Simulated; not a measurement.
# CaO2Rh, revPBE0: a self-consistent calculation at fixed positions

Program: an electronic-structure code (development build), plane waves with its own PAW datasets. The cell is a known structure type with other elements put in, at an estimated volume. It was generated, and needn't be a real material.

## Input

Lengths are in Å, energies in eV and positions fractional. Keys for the starting density, mixing and convergence are left out.

```yaml
crystal:
  lattice:
    - [3.171603, 0.0, 0.0]
    - [-1.585801, 2.746691, 0.0]
    - [0.0, -1.831124, 5.300338]
  atoms:
    - { symbol: Ca, position: [0.0, 0.0, 0.0] }
    - { symbol: O, position: [0.234, 0.468, 0.702] }
    - { symbol: O, position: [0.766, 0.532, 0.298] }
    - { symbol: Rh, position: [0.5, 0.0, 0.5], spin: 1.0 }
kpoints:
  mp_grid: { grid: [7, 7, 4], shift: [0, 0, 0] }
magnetization:
  spin_polarized: true
scf:
  occupations: { method: cold, width: 0.0195 }
hamiltonian:
  pseudopotentials: { kind: paw }
  xc: revpbe0
basis:
  ecutwfc: 420
```

## Result

- Free energy: -9365.3562 eV per cell, -2341.3391 eV per atom (its zero depends on the PAW datasets)
- Energy extrapolated to zero smearing: -9365.3562 eV per cell
- Valence electrons: 39
- k-points at the start of the run: 60
- Spin: collinear
- Total spin moment of the cell: about 1.0 μB

Electrons near each atom are the smooth valence density's integral over a sphere (radii in Å: Ca 1.40, O 0.95, Rh 1.40). The spheres may overlap, only waves up to 11 Å⁻¹ are summed, and the values aren't ionic charges. The spin moments are the program's own, from other spheres that don't overlap.

| Atom | Electrons | Spin moment, μB |
|---|---|---|
| Ca 1 | 8.64 | 0.02 |
| O 2 | 5.75 | 0.09 |
| O 3 | 5.75 | 0.09 |
| Rh 4 | 16.46 | 0.69 |

Long-wave Fourier components of the smooth valence density, as its integral over the cell times exp(-iG·r), in electrons:

| h k l | d, Å | Re | Im |
|---|---|---|---|
| 0 0 1 | 5.300 | -9.82 | 0.00 |
| 1 0 0 | 2.707 | -3.79 | 0.00 |
| 0 1 -1 | 2.707 | -3.84 | 0.00 |
| 1 -1 0 | 2.707 | -3.79 | 0.00 |
| 0 0 2 | 2.650 | 7.63 | 0.00 |
| 1 0 -1 | 2.596 | 6.39 | 0.00 |
| 1 -1 1 | 2.596 | 6.39 | 0.00 |
| 0 1 0 | 2.596 | 6.36 | 0.00 |
| 0 1 -2 | 2.260 | 18.9 | 0.00 |
| 1 0 1 | 2.260 | 18.7 | 0.00 |
| 1 -1 -1 | 2.260 | 18.7 | 0.00 |
| 1 0 -2 | 2.079 | -0.41 | 0.00 |
| 1 -1 2 | 2.079 | -0.41 | 0.00 |
| 0 1 1 | 2.079 | -0.32 | 0.00 |

This state isn't known to be the ground state.
